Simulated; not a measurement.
# NaScSe2S, PBEsol: a self-consistent calculation at fixed positions

Program: an electronic-structure code (development build), plane waves with its own PAW datasets. The cell is a crystal's, with a point defect. It was generated, and needn't be a real material.

## Input

Lengths are in Å, energies in eV and positions fractional. Keys for the starting density, mixing and convergence are left out.

```yaml
crystal:
  lattice:
    - [2.068662, 3.593209, 0.004205]
    - [-2.060236, 3.588345, 0.002018]
    - [0.001042, -2.38752, 7.283306]
  atoms:
    - { symbol: Na, position: [0.995779, 0.997789, 0.998354] }
    - { symbol: Sc, position: [0.520058, 0.486298, 0.493491] }
    - { symbol: Se, position: [0.229702, 0.23075, 0.717007] }
    - { symbol: Se, position: [0.756626, 0.764859, 0.276372] }
    - { symbol: S, position: [0.208615, 0.083517, 0.357995] }
kpoints:
  mp_grid: { grid: [5, 5, 3], shift: [0.5, 0.0, 0.5] }
magnetization:
  spin_polarized: false
scf:
  occupations: { method: fermi_dirac, width: 0.0375 }
  lower_state_search: "off"
hamiltonian:
  pseudopotentials: { kind: paw }
  xc: pbesol
basis:
  ecutwfc: 420
```

## Result

- Free energy: -15323.8117 eV per cell, -3064.7623 eV per atom (its zero depends on the PAW datasets)
- Energy extrapolated to zero smearing: -15323.8066 eV per cell
- Valence electrons: 58
- k-points at the start of the run: 38
- Spin: not polarised

Electrons near each atom are the smooth valence density's integral over a sphere (radii in Å: Na 1.40, Sc 1.40, Se 1.40, S 1.32). The spheres may overlap, only waves up to 11 Å⁻¹ are summed, and the values aren't ionic charges.

| Atom | Electrons |
|---|---|
| Na 1 | 8.31 |
| Sc 2 | 9.66 |
| Se 3 | 15.02 |
| Se 4 | 15.31 |
| S 5 | 5.73 |

Long-wave Fourier components of the smooth valence density, as its integral over the cell times exp(-iG·r), in electrons:

| h k l | d, Å | Re | Im |
|---|---|---|---|
| 0 0 1 | 7.285 | -10.2 | -4.35 |
| 0 0 2 | 3.643 | -9.02 | 3.13 |
| 1 1 -1 | 3.542 | 2.84 | 2.17 |
| 1 0 0 | 3.537 | 2.85 | -2.12 |
| 0 1 0 | 3.529 | 5.38 | -2.20 |
| 1 1 0 | 3.413 | -9.96 | -4.37 |
| 1 0 -1 | 3.403 | -7.67 | 1.00 |
| 0 1 -1 | 3.399 | -9.97 | 3.61 |
| 1 0 1 | 2.999 | 31.5 | 2.18 |
| 1 1 -2 | 2.998 | 32.0 | 0.94 |
| 0 1 1 | 2.992 | 31.2 | 0.71 |
| 1 1 1 | 2.777 | 6.77 | 2.64 |
| 1 0 -2 | 2.769 | 4.18 | 1.18 |
| 0 1 -2 | 2.768 | 4.39 | -1.79 |

This state isn't known to be the ground state.
